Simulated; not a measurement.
# Se2Lu2, PBE: a self-consistent calculation at fixed positions

Program: an electronic-structure code (development build), plane waves with its own PAW datasets. The cell is strained, with displaced atoms. It was generated, and needn't be a real material.

## Input

Lengths are in Å, energies in eV and positions fractional. Keys for the starting density, mixing and convergence are left out.

```yaml
crystal:
  lattice:
    - [-2.764521, -0.019375, 2.747861]
    - [2.779645, -0.091045, 2.762986]
    - [-0.071669, 5.578719, -0.11042]
  atoms:
    - { symbol: Se, position: [0.000893, 0.001592, 0.497821] }
    - { symbol: Se, position: [0.511737, 0.509548, 0.995826] }
    - { symbol: Lu, position: [0.00215, 0.008893, 0.995717] }
    - { symbol: Lu, position: [0.500564, 0.501248, 0.49966] }
kpoints:
  mp_grid: { grid: [5, 5, 3], shift: [0.0, 0.5, 0.0] }
magnetization:
  spin_polarized: false
scf:
  occupations: { method: gaussian, width: 0.1991 }
  lower_state_search: "off"
hamiltonian:
  pseudopotentials: { kind: paw }
  xc: pbe
basis:
  ecutwfc: 420
```

## Result

- Free energy: -40408.9447 eV per cell, -10102.2362 eV per atom (its zero depends on the PAW datasets)
- Energy extrapolated to zero smearing: -40408.9262 eV per cell
- Valence electrons: 82
- k-points at the start of the run: 38
- Spin: not polarised

Electrons near each atom are the smooth valence density's integral over a sphere (radii in Å: Se 1.40, Lu 1.40). The spheres may overlap, only waves up to 11 Å⁻¹ are summed, and the values aren't ionic charges.

| Atom | Electrons |
|---|---|
| Se 1 | 15.32 |
| Se 2 | 15.32 |
| Lu 3 | 22.99 |
| Lu 4 | 22.99 |

Long-wave Fourier components of the smooth valence density, as its integral over the cell times exp(-iG·r), in electrons:

| h k l | d, Å | Re | Im |
|---|---|---|---|
| 0 0 1 | 5.574 | -0.01 | 0.72 |
| 0 1 0 | 3.916 | -0.01 | -0.31 |
| 1 0 0 | 3.898 | 0.03 | 0.67 |
| 0 1 -1 | 3.276 | 13.0 | -0.41 |
| 1 0 -1 | 3.209 | 13.0 | 0.54 |
| 1 0 1 | 3.179 | 12.9 | 0.67 |
| 0 1 1 | 3.137 | 12.8 | -0.27 |
| 0 0 2 | 2.787 | 53.6 | 1.78 |
| 1 -1 0 | 2.771 | 53.3 | 0.67 |
| 1 1 0 | 2.754 | 53.0 | -2.84 |
| 1 1 -1 | 2.509 | -0.19 | -2.51 |
| 1 -1 1 | 2.507 | -0.04 | 0.91 |
| 1 -1 -1 | 2.457 | -0.01 | -0.09 |
| 1 1 1 | 2.431 | -0.07 | -1.47 |

This state isn't known to be the ground state.
